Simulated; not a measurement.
# Ge2Zn2P4, a composed functional: a self-consistent calculation at fixed positions

Program: an electronic-structure code (development build), plane waves with its own PAW datasets. The cell is strained, with displaced atoms. It was generated, and needn't be a real material.

## Input

Lengths are in Å, energies in eV and positions fractional. Keys for the starting density, mixing and convergence are left out.

```yaml
crystal:
  lattice:
    - [-0.162926, 5.321161, 0.06922]
    - [5.382383, -0.162926, 0.141872]
    - [2.469935, 2.510912, -5.203449]
  atoms:
    - { symbol: Ge, position: [0.513898, 0.507575, 0.999069] }
    - { symbol: Ge, position: [0.266456, 0.760419, 0.508709] }
    - { symbol: Zn, position: [0.998416, 0.994034, 0.019333] }
    - { symbol: Zn, position: [0.758312, 0.257186, 0.507616] }
    - { symbol: P, position: [0.37254, 0.398291, 0.73988] }
    - { symbol: P, position: [0.603465, 0.113748, 0.25538] }
    - { symbol: P, position: [0.88489, 0.868806, 0.74353] }
    - { symbol: P, position: [0.136619, 0.623733, 0.251574] }
kpoints:
  mp_grid: { grid: [4, 4, 4], shift: [0.0, 0.5, 0.0] }
magnetization:
  spin_polarized: false
scf:
  occupations: { method: fermi_dirac, width: 0.0371 }
  lower_state_search: "off"
hamiltonian:
  pseudopotentials: { kind: paw }
  xc: { exchange: { b88: 0.27, rpw86: 0.73 }, correlation: lyp }
total_charge: 2
basis:
  ecutwfc: 420
```

## Result

- Free energy: -18412.3722 eV per cell, -2301.5465 eV per atom (its zero depends on the PAW datasets)
- Energy extrapolated to zero smearing: -18412.3624 eV per cell
- Valence electrons: 70
- k-points at the start of the run: 32
- Spin: not polarised

Electrons near each atom are the smooth valence density's integral over a sphere (radii in Å: Ge 1.40, Zn 1.40, P 1.39). The spheres may overlap, only waves up to 11 Å⁻¹ are summed, and the values aren't ionic charges.

| Atom | Electrons |
|---|---|
| Ge 1 | 13.19 |
| Ge 2 | 13.43 |
| Zn 3 | 11.43 |
| Zn 4 | 11.43 |
| P 5 | 4.59 |
| P 6 | 4.59 |
| P 7 | 4.52 |
| P 8 | 4.54 |

Long-wave Fourier components of the smooth valence density, as its integral over the cell times exp(-iG·r), in electrons:

| h k l | d, Å | Re | Im |
|---|---|---|---|
| 0 0 1 | 5.302 | -0.58 | -0.06 |
| 0 1 0 | 4.897 | -1.52 | 3.10 |
| 1 0 0 | 4.804 | -2.45 | -1.07 |
| 1 0 1 | 4.697 | -0.92 | 1.89 |
| 0 1 1 | 4.689 | -2.26 | -2.30 |
| 1 -1 0 | 3.899 | -0.05 | 0.01 |
| 1 1 1 | 3.665 | 0.21 | 2.02 |
| 1 -1 1 | 3.169 | 36.9 | 4.94 |
| 1 -1 -1 | 3.114 | 36.8 | -6.83 |
| 1 1 0 | 3.097 | 36.5 | 4.19 |
| 0 1 -1 | 3.028 | -1.26 | 1.00 |
| 1 0 -1 | 2.982 | -0.57 | 2.87 |
| 1 1 2 | 2.938 | 35.2 | -13.8 |
| 1 0 2 | 2.905 | -2.13 | -1.93 |

This state isn't known to be the ground state.
